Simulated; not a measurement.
# C4B4Dy2, r2SCAN: a self-consistent calculation at fixed positions

Program: an electronic-structure code (development build), plane waves with its own PAW datasets. The cell is strained, with displaced atoms. It was generated, and needn't be a real material.

## Input

Lengths are in Å, energies in eV and positions fractional. Keys for the starting density, mixing and convergence are left out.

```yaml
crystal:
  lattice:
    - [5.363207, -0.012763, -0.004555]
    - [-0.012763, 5.401363, 0.006133]
    - [-0.00302, 0.004066, 3.527799]
  atoms:
    - { symbol: C, position: [0.174255, 0.659015, 0.52468] }
    - { symbol: C, position: [0.346108, 0.147195, 0.50484] }
    - { symbol: C, position: [0.851508, 0.323004, 0.496388] }
    - { symbol: C, position: [0.668305, 0.815542, 0.512556] }
    - { symbol: B, position: [0.376329, 0.867118, 0.496072] }
    - { symbol: B, position: [0.143317, 0.376111, 0.486006] }
    - { symbol: B, position: [0.636004, 0.131704, 0.507615] }
    - { symbol: B, position: [0.866976, 0.634855, 0.465678] }
    - { symbol: Dy, position: [0.993994, 0.992064, 0.019811] }
    - { symbol: Dy, position: [0.497996, 0.506967, 0.012381] }
kpoints:
  mp_grid: { grid: [4, 4, 5], shift: [0.5, 0.0, 0.5] }
magnetization:
  spin_polarized: false
scf:
  occupations: { method: fermi_dirac }
  lower_state_search: standard
hamiltonian:
  pseudopotentials: { kind: paw }
  xc: r2scan
basis:
  ecutwfc: 500
```

## Result

- Free energy: -22864.4157 eV per cell, -2286.4416 eV per atom (its zero depends on the PAW datasets)
- Energy extrapolated to zero smearing: -22864.1338 eV per cell
- Valence electrons: 68
- k-points at the start of the run: 40
- Spin: not polarised

Electrons near each atom are the smooth valence density's integral over a sphere (radii in Å: C 1.06, B 1.15, Dy 1.40). The spheres may overlap, only waves up to 11 Å⁻¹ are summed, and the values aren't ionic charges.

| Atom | Electrons |
|---|---|
| C 1 | 4.33 |
| C 2 | 4.33 |
| C 3 | 4.26 |
| C 4 | 4.37 |
| B 5 | 3.92 |
| B 6 | 3.73 |
| B 7 | 3.71 |
| B 8 | 3.76 |
| Dy 9 | 17.97 |
| Dy 10 | 17.99 |

Long-wave Fourier components of the smooth valence density, as its integral over the cell times exp(-iG·r), in electrons:

| h k l | d, Å | Re | Im |
|---|---|---|---|
| 0 1 0 | 5.401 | -0.01 | 1.92 |
| 1 0 0 | 5.363 | -0.20 | 0.32 |
| 1 -1 0 | 3.815 | 22.9 | 1.17 |
| 1 1 0 | 3.797 | 22.7 | 0.55 |
| 0 0 1 | 3.528 | 10.1 | -2.66 |
| 0 1 1 | 2.957 | -0.27 | 0.62 |
| 0 1 -1 | 2.950 | 0.01 | 1.32 |
| 1 0 -1 | 2.950 | -0.27 | 1.24 |
| 1 0 1 | 2.945 | 0.48 | -0.47 |
| 0 2 0 | 2.701 | 18.4 | -0.65 |
| 2 0 0 | 2.682 | 18.7 | 1.73 |
| 1 -1 -1 | 2.594 | 26.7 | 2.64 |
| 1 -1 1 | 2.586 | 26.2 | -2.36 |
| 1 1 1 | 2.585 | 26.1 | -1.18 |

This state isn't known to be the ground state.
